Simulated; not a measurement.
# FCuGa3, PBE +U: a self-consistent calculation at fixed positions

Program: an electronic-structure code (development build), plane waves with its own PAW datasets. The cell is a crystal's, with a point defect. It was generated, and needn't be a real material.

## Input

Lengths are in Å, energies in eV and positions fractional. Keys for the starting density, mixing and convergence are left out.

```yaml
crystal:
  lattice:
    - [-0.030723, 3.809953, 0.00944]
    - [3.804734, -0.030723, -0.030288]
    - [1.925016, 1.877768, -4.777208]
  atoms:
    - { symbol: F, position: [0.10065, 0.154082, 0.729304] }
    - { symbol: Cu, position: [0.588719, 0.565546, 0.946153] }
    - { symbol: Ga, position: [0.840878, 0.380324, 0.247435] }
    - { symbol: Ga, position: [0.297665, 0.893148, 0.258259] }
    - { symbol: Ga, position: [0.729871, 0.76602, 0.477508] }
kpoints:
  mp_grid: { grid: [5, 5, 4], shift: [0.5, 0.5, 0.0] }
magnetization:
  spin_polarized: true
scf:
  occupations: { method: cold, width: 0.0183 }
hamiltonian:
  pseudopotentials: { kind: paw }
  xc: pbe
  hubbard: { projectors: atomic, sites: [{ species: Cu, l: d, u_eff: 5.6 }] }
basis:
  ecutwfc: 420
```

## Result

- Free energy: -18777.2423 eV per cell, -3755.4485 eV per atom (its zero depends on the PAW datasets)
- Energy extrapolated to zero smearing: -18777.2423 eV per cell
- Valence electrons: 65
- k-points at the start of the run: 51
- Spin: collinear, with every site's spin moment under 0.01 μB

Electrons near each atom are the smooth valence density's integral over a sphere (radii in Å: F 0.96, Cu 1.40, Ga 1.40). The spheres may overlap, only waves up to 11 Å⁻¹ are summed, and the values aren't ionic charges.

| Atom | Electrons |
|---|---|
| F 1 | 6.59 |
| Cu 2 | 18.84 |
| Ga 3 | 12.77 |
| Ga 4 | 12.66 |
| Ga 5 | 13.01 |

Eigenvalues of the Hubbard occupation matrices (spin up; spin down):

- Cu 2 3d: 0.98 0.99 0.99 0.99 1.00; 0.98 0.99 0.99 0.99 1.00

Long-wave Fourier components of the smooth valence density, as its integral over the cell times exp(-iG·r), in electrons:

| h k l | d, Å | Re | Im |
|---|---|---|---|
| 0 0 1 | 4.766 | 3.79 | -11.5 |
| 0 1 1 | 3.553 | -11.8 | -5.71 |
| 1 0 0 | 3.543 | -7.23 | 13.4 |
| 1 0 1 | 3.532 | -10.6 | -2.73 |
| 0 1 0 | 3.514 | -9.34 | 10.5 |
| 1 -1 0 | 2.714 | 11.7 | -5.30 |
| 1 1 1 | 2.670 | 8.37 | -10.5 |
| 0 1 2 | 2.458 | -19.0 | 9.04 |
| 1 0 -1 | 2.446 | -10.7 | 1.21 |
| 1 0 2 | 2.434 | -21.6 | 8.10 |
| 0 1 -1 | 2.420 | -15.8 | -1.03 |
| 0 0 2 | 2.383 | -2.85 | 9.67 |
| 1 -1 -1 | 2.373 | 11.2 | -25.0 |
| 1 -1 1 | 2.344 | -2.86 | 17.9 |

This state isn't known to be the ground state.
